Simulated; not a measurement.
# Mo2Y2N2, PBE: a self-consistent calculation at fixed positions

Program: an electronic-structure code (development build), plane waves with its own PAW datasets. The cell is a known structure type with other elements put in, at an estimated volume. It was generated, and needn't be a real material.

## Input

Lengths are in Å, energies in eV and positions fractional. Keys for the starting density, mixing and convergence are left out.

```yaml
crystal:
  lattice:
    - [3.332933, 0.0, 0.0]
    - [0.0, 3.332933, 0.0]
    - [0.0, 0.0, 8.437804]
  atoms:
    - { symbol: Mo, position: [0.0, 0.5, 0.9] }
    - { symbol: Mo, position: [0.5, 0.0, 0.1] }
    - { symbol: "Y", position: [0.0, 0.5, 0.335] }
    - { symbol: "Y", position: [0.5, 0.0, 0.665] }
    - { symbol: "N", position: [0.0, 0.5, 0.617] }
    - { symbol: "N", position: [0.5, 0.0, 0.383] }
kpoints:
  mp_grid: { grid: [5, 5, 2], shift: [0.5, 0.5, 0.0] }
magnetization:
  spin_polarized: false
scf:
  occupations: { method: fermi_dirac }
  lower_state_search: "off"
hamiltonian:
  pseudopotentials: { kind: paw }
  xc: pbe
basis:
  ecutwfc: 420
```

## Result

- Free energy: -18380.8799 eV per cell, -3063.4800 eV per atom (its zero depends on the PAW datasets)
- Energy extrapolated to zero smearing: -18380.7823 eV per cell
- Valence electrons: 60
- k-points at the start of the run: 12
- Spin: not polarised

Electrons near each atom are the smooth valence density's integral over a sphere (radii in Å: Mo 1.40, Y 1.40, N 1.02). The spheres may overlap, only waves up to 11 Å⁻¹ are summed, and the values aren't ionic charges.

| Atom | Electrons |
|---|---|
| Mo 1 | 12.47 |
| Mo 2 | 12.47 |
| Y 3 | 9.16 |
| Y 4 | 9.16 |
| N 5 | 4.83 |
| N 6 | 4.83 |

Long-wave Fourier components of the smooth valence density, as its integral over the cell times exp(-iG·r), in electrons:

| h k l | d, Å | Re | Im |
|---|---|---|---|
| 0 0 1 | 8.438 | 3.69 | 0.00 |
| 0 0 2 | 4.219 | 0.25 | 0.00 |
| 0 1 1 | 3.100 | 0.00 | -4.56 |
| 0 1 -1 | 3.100 | 0.00 | 4.56 |
| 1 0 1 | 3.100 | 0.00 | 4.56 |
| 1 0 -1 | 3.100 | 0.00 | -4.56 |
| 0 0 3 | 2.813 | 9.36 | 0.00 |
| 0 1 2 | 2.615 | 0.00 | -14.1 |
| 0 1 -2 | 2.615 | 0.00 | 14.1 |
| 1 0 2 | 2.615 | 0.00 | 14.1 |
| 1 0 -2 | 2.615 | 0.00 | -14.1 |
| 1 1 0 | 2.357 | -24.3 | 0.00 |
| 1 -1 0 | 2.357 | -24.3 | 0.00 |
| 1 1 1 | 2.270 | -1.20 | 0.00 |

This state isn't known to be the ground state.
